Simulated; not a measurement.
# Dy2Te2, PBE +U: a self-consistent calculation at fixed positions

Program: an electronic-structure code (development build), plane waves with its own PAW datasets. The cell is a known structure type with other elements put in, at an estimated volume. It was generated, and needn't be a real material.

## Input

Lengths are in Å, energies in eV and positions fractional. Keys for the starting density, mixing and convergence are left out.

```yaml
crystal:
  lattice:
    - [6.61123619, 3.3056181, 3.3056181]
    - [3.3056181, 6.61123619, 3.3056181]
    - [3.3056181, 3.3056181, 6.61123619]
  atoms:
    - { symbol: Dy, position: [0.0, 0.0, 0.0], spin: 5.0 }
    - { symbol: Dy, position: [0.5, 0.5, 0.5], spin: -5.0 }
    - { symbol: Te, position: [0.25, 0.25, 0.25] }
    - { symbol: Te, position: [0.75, 0.75, 0.75] }
kpoints:
  mp_grid: { grid: [5, 5, 5], shift: [0.0, 0.0, 0.0] }
magnetization:
  spin_polarized: true
scf:
  occupations: { method: fermi_dirac, width: 0.0192 }
hamiltonian:
  pseudopotentials: { kind: paw }
  xc: pbe
  hubbard:
    sites: [{ species: Dy, l: f, u_eff: 5.5 }]
    projectors: all-electron-ortho-atomic
basis:
  ecutwfc: 420
```

## Result

- Free energy: -35175.6236 eV per cell, -8793.9059 eV per atom (its zero depends on the PAW datasets)
- Energy extrapolated to zero smearing: -35175.6236 eV per cell
- Valence electrons: 72
- k-points at the start of the run: 19
- Spin: collinear
- Total spin moment of the cell: about 0.0 μB

Electrons near each atom are the smooth valence density's integral over a sphere (radii in Å: Dy 1.40, Te 1.40). The spheres may overlap, only waves up to 11 Å⁻¹ are summed, and the values aren't ionic charges. The spin moments are the program's own, from other spheres that don't overlap.

| Atom | Electrons | Spin moment, μB |
|---|---|---|
| Dy 1 | 17.87 | 4.03 |
| Dy 2 | 17.87 | -4.03 |
| Te 3 | 14.19 | 0.00 |
| Te 4 | 14.19 | 0.00 |

Long-wave Fourier components of the smooth valence density, as its integral over the cell times exp(-iG·r), in electrons:

| h k l | d, Å | Re | Im |
|---|---|---|---|
| 2 2 2 | 3.817 | 6.70 | 0.00 |
| 0 1 1 | 3.817 | 6.71 | 0.00 |
| 1 0 1 | 3.817 | 6.71 | 0.00 |
| 1 1 0 | 3.817 | 6.71 | 0.00 |
| 1 1 2 | 3.306 | 47.6 | 0.00 |
| 1 2 1 | 3.306 | 47.6 | 0.00 |
| 2 1 1 | 3.306 | 47.6 | 0.00 |
| 3 3 2 | 2.337 | 35.4 | 0.00 |
| 2 3 3 | 2.337 | 35.4 | 0.00 |
| 3 2 3 | 2.337 | 35.4 | 0.00 |
| 0 1 -1 | 2.337 | 35.4 | 0.00 |
| 1 0 -1 | 2.337 | 35.4 | 0.00 |
| 1 -1 0 | 2.337 | 35.4 | 0.00 |
| 3 3 4 | 1.993 | 5.90 | 0.00 |

This state isn't known to be the ground state. An open f shell has many self-consistent states, and a run often ends in a higher one.
